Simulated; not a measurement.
# SmSi2Ru2, r2SCAN: a self-consistent calculation at fixed positions

Program: an electronic-structure code (development build), plane waves with its own PAW datasets. The cell matches entry 1538169 of the Crystallography Open Database, at 1.039 times its volume per atom.

## Input

Lengths are in Å, energies in eV and positions fractional. Keys for the starting density, mixing and convergence are left out.

```yaml
crystal:
  lattice:
    - [-2.11231122, 2.11231122, 4.8921452]
    - [2.11231122, -2.11231122, 4.8921452]
    - [2.11231122, 2.11231122, -4.8921452]
  atoms:
    - { symbol: Sm, position: [0.0, 0.0, 0.0], spin: 5.0 }
    - { symbol: Si, position: [0.375, 0.375, 0.0], spin: 0.0 }
    - { symbol: Si, position: [0.625, 0.625, 0.0], spin: 0.0 }
    - { symbol: Ru, position: [0.75, 0.25, 0.5], spin: -2.0 }
    - { symbol: Ru, position: [0.25, 0.75, 0.5], spin: 2.0 }
kpoints:
  mp_grid: { grid: [5, 5, 6], shift: [0.5, 0.5, 0.0] }
magnetization:
  spin_polarized: true
scf:
  occupations: { method: gaussian, width: 0.1998 }
hamiltonian:
  pseudopotentials: { kind: paw }
  xc: r2scan
basis:
  ecutwfc: 500
```

## Result

- Free energy: -21321.8844 eV per cell, -4264.3769 eV per atom (its zero depends on the PAW datasets)
- Energy extrapolated to zero smearing: -21321.8361 eV per cell
- Valence electrons: 56
- k-points at the start of the run: 76 (the crystal's symmetry wasn't imposed)
- Spin: collinear
- Total spin moment of the cell: about 5.7 μB

Electrons near each atom are the smooth valence density's integral over a sphere (radii in Å: Sm 1.40, Si 1.40, Ru 1.40). The spheres may overlap, only waves up to 11 Å⁻¹ are summed, and the values aren't ionic charges. The spin moments are the program's own, from other spheres that don't overlap.

| Atom | Electrons | Spin moment, μB |
|---|---|---|
| Sm 1 | 13.69 | 5.48 |
| Si 2 | 3.82 | 0.00 |
| Si 3 | 3.82 | 0.00 |
| Ru 4 | 15.34 | -0.03 |
| Ru 5 | 15.34 | -0.03 |

Long-wave Fourier components of the smooth valence density, as its integral over the cell times exp(-iG·r), in electrons:

| h k l | d, Å | Re | Im |
|---|---|---|---|
| 1 1 -1 | 4.892 | -14.1 | 0.00 |
| 0 1 0 | 3.878 | 8.05 | 0.00 |
| 0 1 -1 | 3.878 | 8.05 | 0.00 |
| 1 0 0 | 3.878 | 8.05 | 0.00 |
| 1 0 -1 | 3.878 | 8.04 | 0.00 |
| 0 0 1 | 2.987 | -8.51 | 0.00 |
| 1 -1 0 | 2.987 | -8.51 | 0.00 |
| 2 1 -2 | 2.582 | 8.30 | 0.00 |
| 1 2 -2 | 2.582 | 8.30 | 0.00 |
| 1 2 -1 | 2.582 | 8.30 | 0.00 |
| 2 1 -1 | 2.582 | 8.30 | 0.00 |
| 0 2 -1 | 2.550 | 23.6 | 0.00 |
| 1 1 0 | 2.550 | 23.5 | 0.00 |
| 1 1 -2 | 2.550 | 23.5 | 0.00 |

This state isn't known to be the ground state. An open f shell has many self-consistent states, and a run often ends in a higher one.
